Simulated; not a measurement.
# Fe2N2, PBE +U: a self-consistent calculation at fixed positions

Program: an electronic-structure code (development build), plane waves with its own PAW datasets. The cell is a known structure type with other elements put in, at an estimated volume. It was generated, and needn't be a real material.

## Input

Lengths are in Å, energies in eV and positions fractional. Keys for the starting density, mixing and convergence are left out.

```yaml
crystal:
  lattice:
    - [4.19033479, 2.0951674, 2.0951674]
    - [2.0951674, 4.19033479, 2.0951674]
    - [2.0951674, 2.0951674, 4.19033479]
  atoms:
    - { symbol: Fe, position: [0.0, 0.0, 0.0], spin: 5.0 }
    - { symbol: Fe, position: [0.5, 0.5, 0.5], spin: 5.0 }
    - { symbol: "N", position: [0.25, 0.25, 0.25] }
    - { symbol: "N", position: [0.75, 0.75, 0.75] }
kpoints:
  mp_grid: { grid: [7, 7, 7], shift: [0.5, 0.5, 0.5] }
magnetization:
  spin_polarized: true
scf:
  occupations: { method: fermi_dirac }
hamiltonian:
  pseudopotentials: { kind: paw }
  xc: pbe
  hubbard:
    projectors: all-electron-ortho-atomic
    sites: [{ species: Fe, l: d, u_eff: 4.53 }]
basis:
  ecutwfc: 420
```

## Result

- Free energy: -9722.9293 eV per cell, -2430.7323 eV per atom (its zero depends on the PAW datasets)
- Energy extrapolated to zero smearing: -9722.9127 eV per cell
- Valence electrons: 42
- k-points at the start of the run: 172 (the crystal's symmetry wasn't imposed)
- Spin: collinear
- Total spin moment of the cell: about 6.0 μB

Electrons near each atom are the smooth valence density's integral over a sphere (radii in Å: Fe 1.40, N 1.02). The spheres may overlap, only waves up to 11 Å⁻¹ are summed, and the values aren't ionic charges. The spin moments are the program's own, from other spheres that don't overlap.

| Atom | Electrons | Spin moment, μB |
|---|---|---|
| Fe 1 | 15.95 | 3.02 |
| Fe 2 | 15.96 | 2.99 |
| N 3 | 4.91 | -0.24 |
| N 4 | 4.91 | -0.24 |

Long-wave Fourier components of the smooth valence density, as its integral over the cell times exp(-iG·r), in electrons:

| h k l | d, Å | Re | Im |
|---|---|---|---|
| 0 0 1 | 2.527 | -0.12 | 0.00 |
| 0 1 0 | 2.527 | -0.04 | 0.00 |
| 1 0 0 | 2.527 | -0.03 | 0.00 |
| 2 2 2 | 2.419 | 14.2 | 0.00 |
| 0 1 1 | 2.419 | 14.2 | 0.00 |
| 1 0 1 | 2.419 | 14.2 | 0.00 |
| 1 1 0 | 2.419 | 14.3 | 0.00 |
| 1 1 2 | 2.095 | 22.0 | 0.00 |
| 1 2 1 | 2.095 | 22.0 | 0.00 |
| 2 1 1 | 2.095 | 22.0 | 0.00 |
| 2 2 1 | 1.923 | 0.17 | 0.00 |
| 3 3 3 | 1.613 | 0.14 | 0.00 |
| 2 2 3 | 1.613 | -0.17 | 0.00 |
| 2 3 2 | 1.613 | 0.21 | 0.00 |

This state isn't known to be the ground state.
